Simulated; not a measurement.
# Ni5Sn5La5, PBE: a self-consistent calculation at fixed positions

Program: an electronic-structure code (development build), plane waves with its own PAW datasets. The cell is a slab in vacuum. It was generated, and needn't be a real material.

## Input

Lengths are in Å, energies in eV and positions fractional. Keys for the starting density, mixing and convergence are left out.

```yaml
crystal:
  lattice:
    - [4.611469, 0.0, 0.0]
    - [2.287461, 4.023885, 0.0]
    - [0.0, 0.0, 29.836819]
  atoms:
    - { symbol: Ni, position: [0.289047, 0.306777, 0.109497] }
    - { symbol: Ni, position: [0.657392, 0.616433, 0.230394] }
    - { symbol: Ni, position: [0.981093, 0.978941, 0.359855] }
    - { symbol: Ni, position: [0.291543, 0.345051, 0.481517] }
    - { symbol: Ni, position: [0.681469, 0.651802, 0.607445] }
    - { symbol: Sn, position: [0.291993, 0.277, 0.012237] }
    - { symbol: Sn, position: [0.654788, 0.597596, 0.143025] }
    - { symbol: Sn, position: [0.988015, 0.977399, 0.269607] }
    - { symbol: Sn, position: [0.325323, 0.312746, 0.388784] }
    - { symbol: Sn, position: [0.660751, 0.656561, 0.514041] }
    - { symbol: La, position: [0.954617, 0.95746, 0.080719] }
    - { symbol: La, position: [0.324985, 0.312509, 0.201134] }
    - { symbol: La, position: [0.641283, 0.655275, 0.329927] }
    - { symbol: La, position: [0.991172, 0.988878, 0.450871] }
    - { symbol: La, position: [0.333321, 0.298855, 0.576268] }
kpoints:
  mp_grid: { grid: [5, 5, 1], shift: [0.5, 0.0, 0.0] }
magnetization:
  spin_polarized: false
scf:
  occupations: { method: fermi_dirac }
  lower_state_search: "off"
hamiltonian:
  pseudopotentials: { kind: paw }
  xc: pbe
basis:
  ecutwfc: 420
```

## Result

- Free energy: -90574.3971 eV per cell, -6038.2931 eV per atom (its zero depends on the PAW datasets)
- Energy extrapolated to zero smearing: -90574.1068 eV per cell
- Valence electrons: 215
- k-points at the start of the run: 13
- Spin: not polarised

Electrons near each atom are the smooth valence density's integral over a sphere (radii in Å: Ni 1.38, Sn 1.40, La 1.40). The spheres may overlap, only waves up to 11 Å⁻¹ are summed, and the values aren't ionic charges.

| Atom | Electrons |
|---|---|
| Ni 1 | 17.68 |
| Ni 2 | 17.65 |
| Ni 3 | 17.74 |
| Ni 4 | 17.66 |
| Ni 5 | 17.39 |
| Sn 6 | 12.07 |
| Sn 7 | 12.45 |
| Sn 8 | 12.34 |
| Sn 9 | 12.41 |
| Sn 10 | 12.37 |
| La 11 | 8.33 |
| La 12 | 8.41 |
| La 13 | 8.39 |
| La 14 | 8.40 |
| La 15 | 8.29 |

Long-wave Fourier components of the smooth valence density, as its integral over the cell times exp(-iG·r), in electrons:

| h k l | d, Å | Re | Im |
|---|---|---|---|
| 0 0 1 | 29.837 | -43.3 | -90.8 |
| 0 0 2 | 14.918 | 22.9 | -27.1 |
| 0 0 3 | 9.946 | -13.3 | -3.50 |
| 0 0 4 | 7.459 | -9.95 | -16.5 |
| 0 0 5 | 5.967 | 5.25 | 0.03 |
| 0 0 6 | 4.973 | -3.96 | 6.19 |
| 0 0 7 | 4.262 | -23.5 | 4.90 |
| 0 1 0 | 4.024 | -24.2 | -10.1 |
| 1 0 0 | 4.009 | -13.2 | -5.96 |
| 1 1 0 | 3.993 | -26.3 | -2.48 |
| 0 1 1 | 3.988 | -3.11 | -17.0 |
| 0 1 -1 | 3.988 | 8.19 | -10.8 |
| 1 0 1 | 3.973 | -3.82 | -18.8 |
| 1 0 -1 | 3.973 | 3.15 | -4.03 |

This state isn't known to be the ground state.
